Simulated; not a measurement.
# Al9Sr5H, r2SCAN: a self-consistent calculation at fixed positions

Program: an electronic-structure code (development build), plane waves with its own PAW datasets. The cell is a crystal's, with a point defect. It was generated, and needn't be a real material.

## Input

Lengths are in Å, energies in eV and positions fractional. Keys for the starting density, mixing and convergence are left out.

```yaml
crystal:
  lattice:
    - [5.989219, -0.01916, -0.07698]
    - [-3.011203, 5.114166, 0.061717]
    - [-3.15595, 1.765394, 12.126535]
  atoms:
    - { symbol: Al, position: [0.121388, 0.871334, 0.374354] }
    - { symbol: Al, position: [0.873887, 0.126211, 0.634176] }
    - { symbol: Al, position: [0.009336, 0.011723, 0.999098] }
    - { symbol: Al, position: [0.245121, 0.768018, 0.199645] }
    - { symbol: Al, position: [0.24929, 0.287953, 0.197123] }
    - { symbol: Al, position: [0.735102, 0.764722, 0.200103] }
    - { symbol: Al, position: [0.759367, 0.221892, 0.802217] }
    - { symbol: Al, position: [0.278305, 0.238941, 0.79981] }
    - { symbol: Al, position: [0.764352, 0.72409, 0.800411] }
    - { symbol: Sr, position: [0.317541, 0.685468, 0.957341] }
    - { symbol: Sr, position: [0.681372, 0.322904, 0.043512] }
    - { symbol: Sr, position: [0.504474, 0.496377, 0.504436] }
    - { symbol: Sr, position: [0.216109, 0.768779, 0.65277] }
    - { symbol: Sr, position: [0.798323, 0.219709, 0.344271] }
    - { symbol: H, position: [0.031743, 0.427646, 0.534267] }
kpoints:
  mp_grid: { grid: [4, 4, 2], shift: [0.5, 0.5, 0.0] }
magnetization:
  spin_polarized: false
scf:
  occupations: { method: fermi_dirac }
  lower_state_search: "off"
hamiltonian:
  pseudopotentials: { kind: paw }
  xc: r2scan
basis:
  ecutwfc: 500
```

## Result

- Free energy: -22659.1460 eV per cell, -1510.6097 eV per atom (its zero depends on the PAW datasets)
- Energy extrapolated to zero smearing: -22659.0451 eV per cell
- Valence electrons: 78
- k-points at the start of the run: 16
- Spin: not polarised

Electrons near each atom are the smooth valence density's integral over a sphere (radii in Å: Al 1.40, Sr 1.40, H 0.66). The spheres may overlap, only waves up to 11 Å⁻¹ are summed, and the values aren't ionic charges.

| Atom | Electrons |
|---|---|
| Al 1 | 1.95 |
| Al 2 | 2.08 |
| Al 3 | 1.90 |
| Al 4 | 1.92 |
| Al 5 | 1.93 |
| Al 6 | 1.95 |
| Al 7 | 1.95 |
| Al 8 | 1.96 |
| Al 9 | 1.94 |
| Sr 10 | 8.09 |
| Sr 11 | 8.09 |
| Sr 12 | 7.96 |
| Sr 13 | 8.07 |
| Sr 14 | 8.05 |
| H 15 | 0.64 |

Long-wave Fourier components of the smooth valence density, as its integral over the cell times exp(-iG·r), in electrons:

| h k l | d, Å | Re | Im |
|---|---|---|---|
| 0 0 1 | 12.077 | 1.34 | 0.44 |
| 0 0 2 | 6.038 | 8.34 | -0.97 |
| 1 -1 -1 | 5.146 | -5.33 | -0.53 |
| 1 0 0 | 5.087 | -4.51 | -0.26 |
| 0 1 0 | 5.048 | -7.43 | -0.34 |
| 1 0 -1 | 4.978 | -11.5 | 0.53 |
| 1 -1 0 | 4.945 | -11.0 | 1.02 |
| 0 1 1 | 4.925 | -9.06 | -0.16 |
| 1 -1 -2 | 4.549 | 8.52 | -0.96 |
| 1 0 1 | 4.444 | 8.03 | -0.35 |
| 0 1 -1 | 4.430 | 10.3 | 0.70 |
| 1 0 -2 | 4.234 | -4.64 | -1.05 |
| 0 1 2 | 4.191 | -5.76 | 1.23 |
| 1 -1 1 | 4.161 | -4.63 | -1.14 |

This state isn't known to be the ground state.
